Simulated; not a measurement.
# C2BNH8, PBE: a self-consistent calculation at fixed positions

Program: an electronic-structure code (development build), plane waves with its own PAW datasets. The system is an isolated atom, molecule or cluster in a periodic box.

## Input

Lengths are in Å, energies in eV and positions fractional. Keys for the starting density, mixing and convergence are left out.

```yaml
crystal:
  lattice:
    - [15.660195, 0.0, 0.0]
    - [0.0, 14.213929, 0.0]
    - [0.0, 0.0, 15.018614]
  atoms:
    - { symbol: C, position: [0.43049904, 0.514048863, 0.499308068] }
    - { symbol: C, position: [0.496179182, 0.465195573, 0.563583323] }
    - { symbol: B, position: [0.581288202, 0.517146418, 0.55824219] }
    - { symbol: "N", position: [0.44405968, 0.505949016, 0.411640587] }
    - { symbol: H, position: [0.35935054, 0.481462365, 0.509497172] }
    - { symbol: H, position: [0.420980138, 0.587282579, 0.511940015] }
    - { symbol: H, position: [0.503529108, 0.395914431, 0.531925353] }
    - { symbol: H, position: [0.459318175, 0.466438028, 0.625298341] }
    - { symbol: H, position: [0.64064946, 0.485183917, 0.537265603] }
    - { symbol: H, position: [0.574602868, 0.604085569, 0.58018327] }
    - { symbol: H, position: [0.472094704, 0.571388161, 0.385920517] }
    - { symbol: H, position: [0.400865503, 0.490483393, 0.374701659] }
kpoints:
  mp_grid: { grid: [1, 1, 1], shift: [0.0, 0.0, 0.0] }
magnetization:
  spin_polarized: false
scf:
  occupations: { method: fermi_dirac }
  lower_state_search: "off"
hamiltonian:
  pseudopotentials: { kind: paw }
  xc: pbe
basis:
  ecutwfc: 420
```

## Result

- Free energy: -1167.7505 eV per cell, -97.3125 eV per atom (its zero depends on the PAW datasets)
- Energy extrapolated to zero smearing: -1167.7505 eV per cell
- Valence electrons: 24
- k-points at the start of the run: 1
- Spin: not polarised

Electrons near each atom are the smooth valence density's integral over a sphere (radii in Å: C 1.06, B 1.15, N 1.02, H 0.66). The spheres may overlap, only waves up to 11 Å⁻¹ are summed, and the values aren't ionic charges.

| Atom | Electrons |
|---|---|
| C 1 | 4.85 |
| C 2 | 4.61 |
| B 3 | 3.41 |
| N 4 | 5.71 |
| H 5 | 0.76 |
| H 6 | 0.93 |
| H 7 | 0.87 |
| H 8 | 0.86 |
| H 9 | 0.89 |
| H 10 | 0.74 |
| H 11 | 0.84 |
| H 12 | 1.21 |

Long-wave Fourier components of the smooth valence density, as its integral over the cell times exp(-iG·r), in electrons:

| h k l | d, Å | Re | Im |
|---|---|---|---|
| 1 0 0 | 15.660 | -21.3 | -2.92 |
| 0 0 1 | 15.019 | -21.3 | 0.39 |
| 0 1 0 | 14.214 | -22.6 | 0.42 |
| 1 0 1 | 10.839 | 16.9 | 2.21 |
| 1 0 -1 | 10.839 | 20.8 | 2.86 |
| 1 1 0 | 10.525 | 20.1 | 2.62 |
| 1 -1 0 | 10.525 | 20.1 | 3.16 |
| 0 1 1 | 10.323 | 20.5 | -0.55 |
| 0 1 -1 | 10.323 | 19.6 | -0.16 |
| 1 1 1 | 8.619 | -16.4 | -2.40 |
| 1 1 -1 | 8.619 | -19.2 | -2.17 |
| 1 -1 1 | 8.619 | -15.4 | -2.32 |
| 1 -1 -1 | 8.619 | -20.1 | -3.14 |
| 2 0 0 | 7.830 | 14.7 | 5.31 |

This state isn't known to be the ground state.
